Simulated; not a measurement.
# YS2Rb, a composed functional: a self-consistent calculation at fixed positions

Program: an electronic-structure code (development build), plane waves with its own PAW datasets. The cell is a known structure type with other elements put in, then strained and with its atoms displaced. It was generated, and needn't be a real material.

## Input

Lengths are in Å, energies in eV and positions fractional. Keys for the starting density, mixing and convergence are left out.

```yaml
crystal:
  lattice:
    - [2.049657, 3.55406, -0.019841]
    - [-2.038781, 3.547781, -0.029809]
    - [-2.023778, 1.126928, 7.496236]
  atoms:
    - { symbol: "Y", position: [0.500546, 0.992569, 0.504409] }
    - { symbol: S, position: [0.222605, 0.539879, 0.689532] }
    - { symbol: S, position: [0.777094, 0.470311, 0.303486] }
    - { symbol: Rb, position: [0.000227, 0.002446, 0.999646] }
kpoints:
  mp_grid: { grid: [5, 5, 3], shift: [0.5, 0.0, 0.5] }
magnetization:
  spin_polarized: false
scf:
  occupations: { method: gaussian, width: 0.0481 }
  lower_state_search: "off"
hamiltonian:
  pseudopotentials: { kind: paw }
  xc: { exchange: b88, correlation: pbe }
basis:
  ecutwfc: 420
```

## Result

- Free energy: -8960.9841 eV per cell, -2240.2460 eV per atom (its zero depends on the PAW datasets)
- Energy extrapolated to zero smearing: -8960.9841 eV per cell
- Valence electrons: 32
- k-points at the start of the run: 38
- Spin: not polarised

Electrons near each atom are the smooth valence density's integral over a sphere (radii in Å: Y 1.40, S 1.32, Rb 1.40). The spheres may overlap, only waves up to 11 Å⁻¹ are summed, and the values aren't ionic charges.

| Atom | Electrons |
|---|---|
| Y 1 | 8.80 |
| S 2 | 5.41 |
| S 3 | 5.38 |
| Rb 4 | 7.49 |

Long-wave Fourier components of the smooth valence density, as the integral over the cell of the density times exp(-iG·r), in electrons:

| h k l | d, Å | Re | Im |
|---|---|---|---|
| 0 0 1 | 7.509 | -5.52 | 0.17 |
| 0 0 2 | 3.754 | 6.17 | -0.58 |
| 1 1 0 | 3.515 | -0.75 | -0.36 |
| 1 0 0 | 3.503 | 0.10 | 0.01 |
| 0 1 1 | 3.490 | -0.11 | -0.20 |
| 0 1 0 | 3.387 | 4.35 | 0.41 |
| 1 0 -1 | 3.387 | 4.31 | 0.26 |
| 1 1 1 | 3.373 | 4.51 | 0.09 |
| 1 1 -1 | 3.023 | 14.6 | 0.02 |
| 1 0 1 | 2.998 | 14.1 | -0.04 |
| 0 1 2 | 2.981 | 14.0 | -0.03 |
| 0 1 -1 | 2.798 | 1.55 | -0.57 |
| 1 0 -2 | 2.791 | 1.41 | -0.38 |
| 1 1 2 | 2.770 | 1.84 | 0.04 |

This state isn't known to be the ground state.
